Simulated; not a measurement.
# AgBi, a composed functional: a self-consistent calculation at fixed positions

Program: an electronic-structure code (development build), plane waves with its own PAW datasets. The cell is a known structure type with other elements put in, at an estimated volume, with no exact symmetry. It was generated, and needn't be a real material.

## Input

Lengths are in Å, energies in eV and positions fractional. Keys for the starting density, mixing and convergence are left out.

```yaml
crystal:
  lattice:
    - [-0.01376359, 2.98586361, 3.00288442]
    - [2.99506867, -0.06641902, 3.05553886]
    - [2.95264075, 2.99609013, -0.02399011]
  atoms:
    - { symbol: Ag, position: [0.941918, 0.948913, 0.03975] }
    - { symbol: Bi, position: [0.516278, 0.51408, 0.499673] }
kpoints:
  mp_grid: { grid: [5, 5, 5], shift: [0.0, 0.5, 0.5] }
magnetization:
  spin_polarized: false
scf:
  occupations: { method: gaussian, width: 0.2648 }
  lower_state_search: "off"
hamiltonian:
  pseudopotentials: { kind: paw }
  xc: { exchange: { rpw86: 0.44, b88: 0.56 }, correlation: pbe }
basis:
  ecutwfc: 420
```

## Result

- Free energy: -20079.5706 eV per cell, -10039.7853 eV per atom (its zero depends on the PAW datasets)
- Energy extrapolated to zero smearing: -20079.5465 eV per cell
- Valence electrons: 34
- k-points at the start of the run: 63
- Spin: not polarised

Electrons near each atom are the smooth valence density's integral over a sphere (radii in Å: Ag 1.40, Bi 1.40). The spheres may overlap, only waves up to 11 Å⁻¹ are summed, and the values aren't ionic charges.

| Atom | Electrons |
|---|---|
| Ag 1 | 18.08 |
| Bi 2 | 12.81 |

Long-wave Fourier components of the smooth valence density, as its integral over the cell times exp(-iG·r), in electrons:

| h k l | d, Å | Re | Im |
|---|---|---|---|
| 0 1 0 | 3.543 | 4.12 | 5.25 |
| 0 0 1 | 3.477 | 4.37 | -3.46 |
| 1 0 0 | 3.463 | 3.93 | 5.88 |
| 1 1 1 | 3.441 | 3.66 | 7.53 |
| 1 1 0 | 3.040 | 17.6 | 6.61 |
| 1 0 1 | 3.023 | 20.5 | 0.68 |
| 0 1 1 | 2.980 | 20.3 | 0.23 |
| 0 1 -1 | 2.171 | 12.8 | 4.58 |
| 1 -1 0 | 2.142 | 14.1 | 0.33 |
| 1 2 1 | 2.138 | 11.3 | 4.92 |
| 1 0 -1 | 2.119 | 12.2 | 4.70 |
| 2 1 1 | 2.117 | 10.9 | 5.09 |
| 1 1 2 | 2.103 | 13.5 | 0.77 |
| 1 2 0 | 1.850 | 0.39 | 7.32 |

This state isn't known to be the ground state.
